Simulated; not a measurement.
# Mg6AlNi, a composed functional: a self-consistent calculation at fixed positions

Program: an electronic-structure code (development build), plane waves with its own PAW datasets. The cell is a stack of two films. It was generated, and needn't be a real material.

## Input

Lengths are in Å, energies in eV and positions fractional. Keys for the starting density, mixing and convergence are left out.

```yaml
crystal:
  lattice:
    - [2.834823, 0.021178, -0.039912]
    - [-0.043469, -5.841262, 0.015762]
    - [-0.122816, -0.02363, 8.746915]
  atoms:
    - { symbol: Mg, position: [0.654183, 0.923155, 0.157635] }
    - { symbol: Mg, position: [0.175114, 0.931216, 0.393079] }
    - { symbol: Mg, position: [0.679392, 0.925588, 0.632543] }
    - { symbol: Mg, position: [0.170079, 0.421604, 0.082849] }
    - { symbol: Mg, position: [0.6697, 0.42457, 0.311216] }
    - { symbol: Mg, position: [0.167292, 0.429807, 0.552469] }
    - { symbol: Al, position: [0.040139, 0.198477, 0.821522] }
    - { symbol: Ni, position: [0.517662, 0.904856, 0.902318] }
kpoints:
  mp_grid: { grid: [6, 3, 2], shift: [0.0, 0.5, 0.5] }
magnetization:
  spin_polarized: true
scf:
  occupations: { method: fermi_dirac, width: 0.0716 }
hamiltonian:
  pseudopotentials: { kind: paw }
  xc: { exchange: r2scan, correlation: pbe }
basis:
  ecutwfc: 500
```

## Result

- Free energy: -17937.6512 eV per cell, -2242.2064 eV per atom (its zero depends on the PAW datasets)
- Energy extrapolated to zero smearing: -17937.6176 eV per cell
- Valence electrons: 81
- k-points at the start of the run: 18
- Spin: collinear, with every site's spin moment under 0.01 μB

Electrons near each atom are the smooth valence density's integral over a sphere (radii in Å: Mg 1.40, Al 1.40, Ni 1.38). The spheres may overlap, only waves up to 11 Å⁻¹ are summed, and the values aren't ionic charges.

| Atom | Electrons |
|---|---|
| Mg 1 | 9.23 |
| Mg 2 | 9.27 |
| Mg 3 | 9.27 |
| Mg 4 | 9.10 |
| Mg 5 | 9.29 |
| Mg 6 | 9.09 |
| Al 7 | 2.29 |
| Ni 8 | 17.66 |

Long-wave Fourier components of the smooth valence density, as its integral over the cell times exp(-iG·r), in electrons:

| h k l | d, Å | Re | Im |
|---|---|---|---|
| 0 0 1 | 8.744 | 2.42 | -4.94 |
| 0 1 0 | 5.841 | 14.5 | 7.27 |
| 0 1 1 | 4.868 | 2.15 | 15.9 |
| 0 1 -1 | 4.846 | 13.2 | -6.00 |
| 0 0 2 | 4.372 | 6.90 | 1.82 |
| 0 1 2 | 3.509 | -8.03 | 11.1 |
| 0 1 -2 | 3.492 | 4.46 | -10.2 |
| 0 2 0 | 2.920 | 29.9 | 45.9 |
| 0 0 3 | 2.915 | 0.19 | 11.2 |
| 1 0 0 | 2.834 | -13.1 | 1.21 |
| 0 2 1 | 2.774 | 0.88 | -1.54 |
| 0 2 -1 | 2.766 | -5.83 | 7.51 |
| 1 0 -1 | 2.718 | -12.2 | 8.55 |
| 1 0 1 | 2.674 | -12.0 | -2.49 |

This state isn't known to be the ground state.
